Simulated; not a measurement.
# Ga3Mg3Tm3, r2SCAN +U: a self-consistent calculation at fixed positions

Program: an electronic-structure code (development build), plane waves with its own PAW datasets. The cell is a known structure type with other elements put in, at an estimated volume. It was generated, and needn't be a real material.

## Input

Lengths are in Å, energies in eV and positions fractional. Keys for the starting density, mixing and convergence are left out.

```yaml
crystal:
  lattice:
    - [3.585145, 6.209651, 0.0]
    - [-3.585145, 6.209651, 0.0]
    - [0.0, 0.0, 4.344171]
  atoms:
    - { symbol: Ga, position: [0.6667, 0.6666, 0.5] }
    - { symbol: Ga, position: [0.3333, 0.3334, 0.5] }
    - { symbol: Mg, position: [0.7558, 0.2442, 0.5] }
    - { symbol: Mg, position: [0.2442, 0.0, 0.5] }
    - { symbol: Mg, position: [0.0, 0.7558, 0.5] }
    - { symbol: Ga, position: [0.0, 0.0, 0.0] }
    - { symbol: Tm, position: [0.42356, 0.57644, 0.0] }
    - { symbol: Tm, position: [0.57644, 0.0, 0.0] }
    - { symbol: Tm, position: [0.0, 0.42356, 0.0] }
kpoints:
  mp_grid: { grid: [3, 3, 4], shift: [0.0, 0.0, 0.5] }
magnetization:
  spin_polarized: false
scf:
  occupations: { method: cold, width: 0.0119 }
hamiltonian:
  pseudopotentials: { kind: paw }
  xc: r2scan
  hubbard:
    projectors: all-electron-ortho-atomic
    sites: [{ species: Tm, l: f, u: 5.17, j: 0.76 }]
basis:
  ecutwfc: 500
```

## Result

- Free energy: -55914.9003 eV per cell, -6212.7667 eV per atom (its zero depends on the PAW datasets)
- Energy extrapolated to zero smearing: -55914.8998 eV per cell
- Valence electrons: 138
- k-points at the start of the run: 18 (the crystal's symmetry wasn't imposed)
- Spin: not polarised

Electrons near each atom are the smooth valence density's integral over a sphere (radii in Å: Ga 1.40, Mg 1.40, Tm 1.40). The spheres may overlap, only waves up to 11 Å⁻¹ are summed, and the values aren't ionic charges.

| Atom | Electrons |
|---|---|
| Ga 1 | 12.22 |
| Ga 2 | 12.22 |
| Mg 3 | 9.02 |
| Mg 4 | 9.03 |
| Mg 5 | 9.02 |
| Ga 6 | 12.20 |
| Tm 7 | 20.87 |
| Tm 8 | 20.87 |
| Tm 9 | 20.87 |

Eigenvalues of the Hubbard occupation matrices (for one spin):

- Tm 7 4f: 0.30 1.00 1.00 1.00 1.00 1.00 1.00
- Tm 8 4f: 0.30 1.00 1.00 1.00 1.00 1.00 1.00
- Tm 9 4f: 0.30 1.00 1.00 1.00 1.00 1.00 1.00

Long-wave Fourier components of the smooth valence density, as its integral over the cell times exp(-iG·r), in electrons:

| h k l | d, Å | Re | Im |
|---|---|---|---|
| 0 1 0 | 6.210 | -6.33 | 0.00 |
| 1 0 0 | 6.210 | -6.32 | 0.00 |
| 1 1 0 | 6.210 | -6.32 | 0.00 |
| 0 0 1 | 4.344 | 20.6 | 0.01 |
| 1 -1 0 | 3.585 | 2.36 | 15.3 |
| 1 2 0 | 3.585 | 2.36 | 15.3 |
| 2 1 0 | 3.585 | 2.36 | -15.3 |
| 0 1 1 | 3.560 | -1.53 | 0.00 |
| 0 1 -1 | 3.560 | -1.53 | 0.00 |
| 1 0 1 | 3.560 | -1.54 | 0.00 |
| 1 0 -1 | 3.560 | -1.54 | 0.00 |
| 1 1 1 | 3.560 | -1.54 | 0.00 |
| 1 1 -1 | 3.560 | -1.54 | 0.00 |
| 0 2 0 | 3.105 | 27.2 | 0.00 |

This state isn't known to be the ground state.
